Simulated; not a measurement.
# F6RbSn, PBE: a self-consistent calculation at fixed positions

Program: an electronic-structure code (development build), plane waves with its own PAW datasets. The cell is a known structure type with other elements put in, at an estimated volume. It was generated, and needn't be a real material.

## Input

Lengths are in Å, energies in eV and positions fractional. Keys for the starting density, mixing and convergence are left out.

```yaml
crystal:
  lattice:
    - [5.601775, 0.0, 0.0]
    - [-2.722362, 4.956043, 0.0]
    - [0.07407, -2.955625, 5.292687]
  atoms:
    - { symbol: F, position: [0.2508, 0.8537, 0.7367] }
    - { symbol: F, position: [0.7492, 0.1463, 0.2633] }
    - { symbol: F, position: [0.5758, 0.4399, 0.7232] }
    - { symbol: F, position: [0.4242, 0.5601, 0.2768] }
    - { symbol: F, position: [0.8644, 0.1243, 0.7376] }
    - { symbol: F, position: [0.1356, 0.8757, 0.2624] }
    - { symbol: Rb, position: [0.0, 0.0, 0.0] }
    - { symbol: Sn, position: [0.5, 0.0, 0.5] }
kpoints:
  mp_grid: { grid: [4, 4, 4], shift: [0.5, 0.0, 0.0] }
magnetization:
  spin_polarized: false
scf:
  occupations: { method: fermi_dirac }
  lower_state_search: "off"
hamiltonian:
  pseudopotentials: { kind: paw }
  xc: pbe
basis:
  ecutwfc: 420
```

## Result

- Free energy: -14140.6609 eV per cell, -1767.5826 eV per atom (its zero depends on the PAW datasets)
- Energy extrapolated to zero smearing: -14140.5435 eV per cell
- Valence electrons: 65
- k-points at the start of the run: 32
- Spin: not polarised

Electrons near each atom are the smooth valence density's integral over a sphere (radii in Å: F 0.96, Rb 1.40, Sn 1.40). The spheres may overlap, only waves up to 11 Å⁻¹ are summed, and the values aren't ionic charges.

| Atom | Electrons |
|---|---|
| F 1 | 6.62 |
| F 2 | 6.62 |
| F 3 | 6.62 |
| F 4 | 6.62 |
| F 5 | 6.62 |
| F 6 | 6.62 |
| Rb 7 | 7.65 |
| Sn 8 | 12.16 |

Long-wave Fourier components of the smooth valence density, as its integral over the cell times exp(-iG·r), in electrons:

| h k l | d, Å | Re | Im |
|---|---|---|---|
| 0 0 1 | 5.293 | -8.56 | 0.00 |
| 1 0 0 | 4.756 | -7.19 | 0.00 |
| 1 -1 0 | 4.649 | -6.71 | 0.00 |
| 0 1 -1 | 4.636 | -7.00 | 0.00 |
| 0 1 0 | 4.327 | 20.7 | 0.00 |
| 1 -1 1 | 4.112 | 19.3 | 0.00 |
| 1 0 -1 | 4.077 | 19.1 | 0.00 |
| 1 0 1 | 3.168 | 11.5 | 0.00 |
| 1 -1 -1 | 3.089 | 8.13 | 0.00 |
| 0 1 -2 | 3.001 | 8.65 | 0.00 |
| 1 1 -1 | 2.859 | 1.64 | 0.00 |
| 1 -2 1 | 2.823 | -6.08 | 0.00 |
| 2 -1 0 | 2.800 | -5.65 | 0.00 |
| 0 1 1 | 2.756 | -0.34 | 0.00 |

This state isn't known to be the ground state.
